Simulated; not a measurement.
# Sm4AuP2, revPBE: a self-consistent calculation at fixed positions

Program: an electronic-structure code (development build), plane waves with its own PAW datasets. The cell is a known structure type with other elements put in, at an estimated volume. It was generated, and needn't be a real material.

## Input

Lengths are in Å, energies in eV and positions fractional. Keys for the starting density, mixing and convergence are left out.

```yaml
crystal:
  lattice:
    - [2.629437, 4.554319, 0.0]
    - [-2.629437, 4.554319, 0.0]
    - [0.0, -3.036209, 8.338835]
  atoms:
    - { symbol: Sm, position: [0.3891, 0.3891, 0.1673] }
    - { symbol: Sm, position: [0.6109, 0.6109, 0.8327] }
    - { symbol: Au, position: [0.0, 0.0, 0.0] }
    - { symbol: P, position: [0.0883, 0.0883, 0.2649] }
    - { symbol: P, position: [0.9117, 0.9117, 0.7351] }
    - { symbol: Sm, position: [0.208, 0.208, 0.624] }
    - { symbol: Sm, position: [0.792, 0.792, 0.376] }
kpoints:
  mp_grid: { grid: [4, 4, 2], shift: [0.5, 0.5, 0.0] }
magnetization:
  spin_polarized: false
scf:
  occupations: { method: fermi_dirac, width: 0.0369 }
  lower_state_search: "off"
hamiltonian:
  pseudopotentials: { kind: paw }
  xc: revpbe
basis:
  ecutwfc: 420
```

## Result

- Free energy: -47668.4937 eV per cell, -6809.7848 eV per atom (its zero depends on the PAW datasets)
- Energy extrapolated to zero smearing: -47668.3022 eV per cell
- Valence electrons: 93
- k-points at the start of the run: 12
- Spin: not polarised

Electrons near each atom are the smooth valence density's integral over a sphere (radii in Å: Sm 1.40, Au 1.40, P 1.39). The spheres may overlap, only waves up to 11 Å⁻¹ are summed, and the values aren't ionic charges.

| Atom | Electrons |
|---|---|
| Sm 1 | 13.67 |
| Sm 2 | 13.67 |
| Au 3 | 18.20 |
| P 4 | 4.76 |
| P 5 | 4.76 |
| Sm 6 | 13.69 |
| Sm 7 | 13.69 |

Long-wave Fourier components of the smooth valence density, as its integral over the cell times exp(-iG·r), in electrons:

| h k l | d, Å | Re | Im |
|---|---|---|---|
| 0 0 1 | 8.339 | 10.6 | 0.00 |
| 0 1 0 | 4.481 | 8.78 | 0.00 |
| 1 0 0 | 4.481 | 8.78 | 0.00 |
| 1 1 -1 | 4.481 | 8.77 | 0.00 |
| 1 1 0 | 4.279 | 2.02 | 0.00 |
| 0 1 -1 | 4.279 | 2.02 | 0.00 |
| 1 0 -1 | 4.279 | 2.02 | 0.00 |
| 0 0 2 | 4.169 | -2.23 | 0.00 |
| 0 1 1 | 3.682 | 1.35 | 0.00 |
| 1 0 1 | 3.682 | 1.35 | 0.00 |
| 1 1 -2 | 3.682 | 1.35 | 0.00 |
| 1 1 1 | 3.368 | 45.2 | 0.00 |
| 0 1 -2 | 3.368 | 45.2 | 0.00 |
| 1 0 -2 | 3.368 | 45.2 | 0.00 |

A later search on this cell and these settings reached a state 3.9 meV per atom lower, so the state above isn't the ground state.
